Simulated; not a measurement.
# Os2Ti2, PBE: a self-consistent calculation at fixed positions

Program: an electronic-structure code (development build), plane waves with its own PAW datasets. The cell is disordered. It was generated, and needn't be a real material.

## Input

Lengths are in Å, energies in eV and positions fractional. Keys for the starting density, mixing and convergence are left out.

```yaml
crystal:
  lattice:
    - [3.970315, -0.705132, -0.435026]
    - [0.415397, 4.209838, -0.108315]
    - [-0.2374, -0.021362, 3.676475]
  atoms:
    - { symbol: Os, position: [0.659554, 0.422114, 0.671312] }
    - { symbol: Os, position: [0.102397, 0.416656, 0.298646] }
    - { symbol: Ti, position: [0.613196, 0.825317, 0.179676] }
    - { symbol: Ti, position: [0.06642, 0.998604, 0.780141] }
kpoints:
  mp_grid: { grid: [5, 4, 5], shift: [0.5, 0.5, 0.5] }
magnetization:
  spin_polarized: false
scf:
  occupations: { method: cold, width: 0.0261 }
  lower_state_search: "off"
hamiltonian:
  pseudopotentials: { kind: paw }
  xc: pbe
basis:
  ecutwfc: 420
```

## Result

- Free energy: -27767.4270 eV per cell, -6941.8568 eV per atom (its zero depends on the PAW datasets)
- Energy extrapolated to zero smearing: -27767.4268 eV per cell
- Valence electrons: 56
- k-points at the start of the run: 50
- Spin: not polarised

Electrons near each atom are the smooth valence density's integral over a sphere (radii in Å: Os 1.40, Ti 1.40). The spheres may overlap, only waves up to 11 Å⁻¹ are summed, and the values aren't ionic charges.

| Atom | Electrons |
|---|---|
| Os 1 | 15.28 |
| Os 2 | 15.23 |
| Ti 3 | 11.30 |
| Ti 4 | 11.35 |

Long-wave Fourier components of the smooth valence density, as its integral over the cell times exp(-iG·r), in electrons:

| h k l | d, Å | Re | Im |
|---|---|---|---|
| 0 1 0 | 4.215 | -7.51 | -3.33 |
| 1 0 0 | 3.984 | 4.43 | 5.02 |
| 0 0 1 | 3.626 | -3.18 | -0.12 |
| 1 -1 0 | 3.021 | 5.69 | 3.45 |
| 1 0 -1 | 2.947 | 3.70 | -0.89 |
| 0 1 -1 | 2.821 | 3.42 | 1.43 |
| 1 1 0 | 2.784 | -1.12 | -8.51 |
| 0 1 1 | 2.682 | 12.8 | 9.73 |
| 1 0 1 | 2.478 | -4.25 | 0.48 |
| 1 -1 -1 | 2.437 | -17.8 | -3.80 |
| 1 1 -1 | 2.394 | -6.12 | -22.1 |
| 1 -1 1 | 2.220 | 19.6 | 9.45 |
| 0 2 0 | 2.107 | 7.92 | 13.5 |
| 1 1 1 | 2.060 | 1.45 | 17.7 |

This state isn't known to be the ground state.
